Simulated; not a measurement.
# YBr6LiCs2, a composed functional: a self-consistent calculation at fixed positions

Program: an electronic-structure code (development build), plane waves with its own PAW datasets. The cell is a known structure type with other elements put in, at an estimated volume. It was generated, and needn't be a real material.

## Input

Lengths are in Å, energies in eV and positions fractional. Keys for the starting density, mixing and convergence are left out.

```yaml
crystal:
  lattice:
    - [0.0, 5.489656, 5.489656]
    - [5.489656, 0.0, 5.489656]
    - [5.489656, 5.489656, 0.0]
  atoms:
    - { symbol: "Y", position: [0.0, 0.0, 0.0] }
    - { symbol: Br, position: [0.74954, 0.25046, 0.25046] }
    - { symbol: Br, position: [0.25046, 0.74954, 0.25046] }
    - { symbol: Br, position: [0.25046, 0.74954, 0.74954] }
    - { symbol: Br, position: [0.74954, 0.25046, 0.74954] }
    - { symbol: Br, position: [0.25046, 0.25046, 0.74954] }
    - { symbol: Br, position: [0.74954, 0.74954, 0.25046] }
    - { symbol: Li, position: [0.5, 0.5, 0.5] }
    - { symbol: Cs, position: [0.25, 0.25, 0.25] }
    - { symbol: Cs, position: [0.75, 0.75, 0.75] }
kpoints:
  mp_grid: { grid: [2, 2, 2], shift: [0, 0, 0] }
magnetization:
  spin_polarized: false
scf:
  occupations: { method: fermi_dirac }
hamiltonian:
  pseudopotentials: { kind: paw }
  xc:
    exchange: pbe
    correlation: pbe
    exx: { coeff: 0.452, omega: 0.152 }
basis:
  ecutwfc: 420
```

## Result

The hybrid ran on the mesh above. Its free energy and density were then corrected to a 3×3×3 mesh, by adding the change that a PBE run showed between the two meshes.

- Free energy: -32157.6013 eV per cell, -3215.7601 eV per atom (its zero depends on the PAW datasets)
- Valence electrons: 74
- k-points at the start of the run: 3
- Spin: not polarised

Electrons near each atom are the smooth valence density's integral over a sphere (radii in Å: Y 1.40, Br 1.40, Li 1.40, Cs 1.40). The spheres may overlap, only waves up to 11 Å⁻¹ are summed, and the values aren't ionic charges.

| Atom | Electrons |
|---|---|
| Y 1 | 8.75 |
| Br 2 | 6.17 |
| Br 3 | 6.17 |
| Br 4 | 6.17 |
| Br 5 | 6.17 |
| Br 6 | 6.17 |
| Br 7 | 6.17 |
| Li 8 | 2.47 |
| Cs 9 | 6.68 |
| Cs 10 | 6.68 |

Long-wave Fourier components of the smooth valence density, as the integral over the cell of the density times exp(-iG·r), in electrons:

| h k l | d, Å | Re | Im |
|---|---|---|---|
| 0 0 1 | 6.339 | 6.21 | 0.00 |
| 0 1 0 | 6.339 | 6.21 | 0.00 |
| 1 0 0 | 6.339 | 6.21 | 0.00 |
| 1 1 1 | 6.339 | 6.21 | 0.00 |
| 0 1 1 | 5.490 | 9.11 | 0.00 |
| 1 0 1 | 5.490 | 9.11 | 0.00 |
| 1 1 0 | 5.490 | 9.11 | 0.00 |
| 0 1 -1 | 3.882 | 9.07 | 0.00 |
| 1 0 -1 | 3.882 | 9.07 | 0.00 |
| 1 1 2 | 3.882 | 9.07 | 0.00 |
| 1 2 1 | 3.882 | 9.07 | 0.00 |
| 1 -1 0 | 3.882 | 9.07 | 0.00 |
| 2 1 1 | 3.882 | 9.07 | 0.00 |
| 0 1 2 | 3.310 | 3.85 | 0.00 |

This state isn't known to be the ground state.
